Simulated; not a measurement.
# S6TiTa2, a composed functional: a self-consistent calculation at fixed positions

Program: an electronic-structure code (development build), plane waves with its own PAW datasets. The cell is a known structure type with other elements put in, at an estimated volume. It was generated, and needn't be a real material.

## Input

Lengths are in Å, energies in eV and positions fractional. Keys for the starting density, mixing and convergence are left out.

```yaml
crystal:
  lattice:
    - [0.0, 3.2389148, 0.0]
    - [5.8339077, -1.61945789, 0.0]
    - [-1.55671865, 1.61945789, -8.89528561]
  atoms:
    - { symbol: S, position: [0.01129, 0.78154, 0.75896] }
    - { symbol: S, position: [0.98871, 0.21846, 0.24104] }
    - { symbol: Ti, position: [0.0, 0.0, 0.0] }
    - { symbol: S, position: [0.78096, 0.68914, 0.12722] }
    - { symbol: S, position: [0.21904, 0.31086, 0.87278] }
    - { symbol: Ta, position: [0.31514, 0.92395, 0.29367] }
    - { symbol: Ta, position: [0.68486, 0.07605, 0.70633] }
    - { symbol: S, position: [0.34127, 0.22245, 0.53991] }
    - { symbol: S, position: [0.65873, 0.77755, 0.46009] }
kpoints:
  mp_grid: { grid: [6, 3, 2], shift: [0.5, 0.0, 0.0] }
magnetization:
  spin_polarized: false
scf:
  occupations: { method: methfessel_paxton, width: 0.1935 }
  lower_state_search: "off"
hamiltonian:
  pseudopotentials: { kind: paw }
  xc: { exchange: pbe, correlation: none }
basis:
  ecutwfc: 420
```

## Result

- Free energy: -27413.6037 eV per cell, -3045.9560 eV per atom (its zero depends on the PAW datasets)
- Energy extrapolated to zero smearing: -27413.6019 eV per cell
- Valence electrons: 74
- k-points at the start of the run: 18
- Spin: not polarised

Electrons near each atom are the smooth valence density's integral over a sphere (radii in Å: S 1.32, Ti 1.40, Ta 1.40). The spheres may overlap, only waves up to 11 Å⁻¹ are summed, and the values aren't ionic charges.

| Atom | Electrons |
|---|---|
| S 1 | 5.54 |
| S 2 | 5.54 |
| Ti 3 | 11.25 |
| S 4 | 5.56 |
| S 5 | 5.56 |
| Ta 6 | 11.38 |
| Ta 7 | 11.38 |
| S 8 | 5.51 |
| S 9 | 5.51 |

Long-wave Fourier components of the smooth valence density, as its integral over the cell times exp(-iG·r), in electrons:

| h k l | d, Å | Re | Im |
|---|---|---|---|
| 0 0 1 | 8.895 | 2.36 | 0.00 |
| 0 1 0 | 5.747 | 28.6 | 0.00 |
| 0 1 -1 | 5.258 | -6.97 | 0.00 |
| 0 1 1 | 4.487 | 8.99 | 0.00 |
| 0 0 2 | 4.448 | -7.59 | 0.00 |
| 0 1 -2 | 3.853 | -2.79 | 0.00 |
| 0 1 2 | 3.256 | -4.68 | 0.00 |
| 1 0 0 | 3.095 | 5.80 | 0.00 |
| 1 -1 1 | 3.095 | 5.80 | 0.00 |
| 1 0 1 | 3.047 | 6.44 | 0.00 |
| 1 -1 0 | 3.047 | 6.44 | 0.00 |
| 0 0 3 | 2.965 | 7.92 | 0.00 |
| 0 2 -1 | 2.883 | 0.89 | 0.00 |
| 0 2 0 | 2.873 | 1.69 | 0.00 |

This state isn't known to be the ground state.
